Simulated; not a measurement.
# O6Ti2La2, r2SCAN +U: a self-consistent calculation at fixed positions

Program: an electronic-structure code (development build), plane waves with its own PAW datasets. The cell matches entry 4124868 of the Crystallography Open Database, at 0.978 times its volume per atom.

## Input

Lengths are in Å, energies in eV and positions fractional. Keys for the starting density, mixing and convergence are left out.

```yaml
crystal:
  lattice:
    - [3.89160138, 3.89160138, 0.0]
    - [0.0, 3.89160138, 3.89160138]
    - [3.89160138, 0.0, 3.89160138]
  atoms:
    - { symbol: O, position: [0.0, 0.5, 0.5] }
    - { symbol: O, position: [0.5, 0.0, 0.0] }
    - { symbol: O, position: [0.0, 0.5, 0.0] }
    - { symbol: O, position: [0.5, 0.0, 0.5] }
    - { symbol: O, position: [0.0, 0.0, 0.5] }
    - { symbol: O, position: [0.5, 0.5, 0.0] }
    - { symbol: Ti, position: [0.25, 0.25, 0.25], spin: 1.0 }
    - { symbol: Ti, position: [0.75, 0.75, 0.75], spin: 1.0 }
    - { symbol: La, position: [0.0, 0.0, 0.0] }
    - { symbol: La, position: [0.5, 0.5, 0.5] }
kpoints:
  mp_grid: { grid: [4, 4, 4], shift: [0.0, 0.0, 0.0] }
magnetization:
  spin_polarized: true
scf:
  occupations: { method: fermi_dirac }
hamiltonian:
  pseudopotentials: { kind: paw }
  xc: r2scan
  hubbard:
    projectors: all-electron-ortho-atomic
    sites: [{ species: Ti, l: d, u_eff: 3.54 }]
basis:
  ecutwfc: 500
```

## Result

- Free energy: -20963.0874 eV per cell, -2096.3087 eV per atom (its zero depends on the PAW datasets)
- Energy extrapolated to zero smearing: -20963.0820 eV per cell
- Valence electrons: 82
- k-points at the start of the run: 36 (the crystal's symmetry wasn't imposed)
- Spin: collinear
- Total spin moment of the cell: about 2.0 μB

Electrons near each atom are the smooth valence density's integral over a sphere (radii in Å: O 0.95, Ti 1.40, La 1.40). The spheres may overlap, only waves up to 11 Å⁻¹ are summed, and the values aren't ionic charges. The spin moments are the program's own, from other spheres that don't overlap.

| Atom | Electrons | Spin moment, μB |
|---|---|---|
| O 1 | 5.83 | 0.00 |
| O 2 | 5.83 | 0.00 |
| O 3 | 5.83 | 0.00 |
| O 4 | 5.83 | 0.00 |
| O 5 | 5.83 | 0.00 |
| O 6 | 5.83 | 0.00 |
| Ti 7 | 12.27 | 0.64 |
| Ti 8 | 12.27 | 0.64 |
| La 9 | 8.09 | 0.04 |
| La 10 | 8.09 | 0.04 |

Long-wave Fourier components of the smooth valence density, as its integral over the cell times exp(-iG·r), in electrons:

| h k l | d, Å | Re | Im |
|---|---|---|---|
| 1 0 0 | 4.494 | 0.00 | -0.02 |
| 1 1 1 | 4.494 | 0.00 | -0.02 |
| 1 1 0 | 3.892 | -16.2 | 0.00 |
| 0 1 1 | 3.892 | -16.1 | 0.00 |
| 1 0 1 | 3.892 | -16.2 | 0.00 |
| 1 2 1 | 2.752 | 11.8 | 0.00 |
| 2 1 1 | 2.752 | 11.7 | 0.00 |
| 0 1 -1 | 2.752 | 11.8 | 0.00 |
| 1 0 -1 | 2.752 | 11.6 | 0.00 |
| 1 -1 0 | 2.752 | 11.8 | 0.00 |
| 1 1 2 | 2.752 | 11.6 | 0.00 |
| 1 2 0 | 2.347 | 0.00 | -0.13 |
| 1 1 -1 | 2.347 | 0.00 | 0.03 |
| 1 -1 -1 | 2.347 | 0.00 | 0.11 |

This state isn't known to be the ground state.
